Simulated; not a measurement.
# Pd7Au, a composed functional: a self-consistent calculation at fixed positions

Program: an electronic-structure code (development build), plane waves with its own PAW datasets. The cell is a crystal's, with a point defect. It was generated, and needn't be a real material.

## Input

Lengths are in Å, energies in eV and positions fractional. Keys for the starting density, mixing and convergence are left out.

```yaml
crystal:
  lattice:
    - [0.082713, 4.055348, 3.927775]
    - [4.039305, 0.004303, 4.006186]
    - [4.00132, 0.123138, -3.9682]
  atoms:
    - { symbol: Pd, position: [0.959935, 0.028062, 0.926362] }
    - { symbol: Pd, position: [0.982343, 0.515874, 0.965534] }
    - { symbol: Pd, position: [0.504711, 0.010393, 0.037359] }
    - { symbol: Pd, position: [0.96073, 0.042532, 0.496924] }
    - { symbol: Au, position: [0.465834, 0.481317, 0.997339] }
    - { symbol: Pd, position: [0.062331, 0.462405, 0.50907] }
    - { symbol: Pd, position: [0.455152, 0.039422, 0.472469] }
    - { symbol: Pd, position: [0.472448, 0.453565, 0.45184] }
kpoints:
  mp_grid: { grid: [5, 4, 4], shift: [0.0, 0.0, 0.0] }
magnetization:
  spin_polarized: false
scf:
  occupations: { method: tetrahedron }
  lower_state_search: "off"
hamiltonian:
  pseudopotentials: { kind: paw }
  xc:
    exchange: { pbe: { weight: 1.0, kappa: 0.976, mu: 0.1704 } }
    correlation: pbe
basis:
  ecutwfc: 420
```

## Result

- Free energy: -61628.3553 eV per cell, -7703.5444 eV per atom (its zero depends on the PAW datasets)
- Valence electrons: 145
- k-points at the start of the run: 42
- Spin: not polarised

Electrons near each atom are the smooth valence density's integral over a sphere (radii in Å: Pd 1.40, Au 1.40). The spheres may overlap, only waves up to 11 Å⁻¹ are summed, and the values aren't ionic charges.

| Atom | Electrons |
|---|---|
| Pd 1 | 17.28 |
| Pd 2 | 17.25 |
| Pd 3 | 17.26 |
| Pd 4 | 17.36 |
| Au 5 | 17.97 |
| Pd 6 | 17.36 |
| Pd 7 | 17.40 |
| Pd 8 | 17.52 |

Long-wave Fourier components of the smooth valence density, as its integral over the cell times exp(-iG·r), in electrons:

| h k l | d, Å | Re | Im |
|---|---|---|---|
| 0 0 1 | 4.742 | -0.82 | 0.21 |
| 1 1 0 | 4.681 | -1.74 | 15.5 |
| 0 1 0 | 4.676 | -0.52 | -19.2 |
| 1 0 -1 | 4.556 | 0.68 | -9.42 |
| 1 0 0 | 4.112 | -1.29 | -5.88 |
| 0 1 1 | 4.019 | -3.51 | 11.1 |
| 1 1 -1 | 3.986 | -0.96 | -4.93 |
| 1 1 1 | 2.920 | 1.33 | 2.92 |
| 0 1 -1 | 2.905 | -0.86 | 8.52 |
| 1 2 0 | 2.844 | 3.94 | -12.7 |
| 1 -1 -1 | 2.830 | 0.21 | -5.25 |
| 2 1 -1 | 2.821 | -0.18 | -10.2 |
| 1 0 -2 | 2.816 | -1.36 | -12.5 |
| 1 0 1 | 2.507 | -2.98 | 20.4 |

This state isn't known to be the ground state.
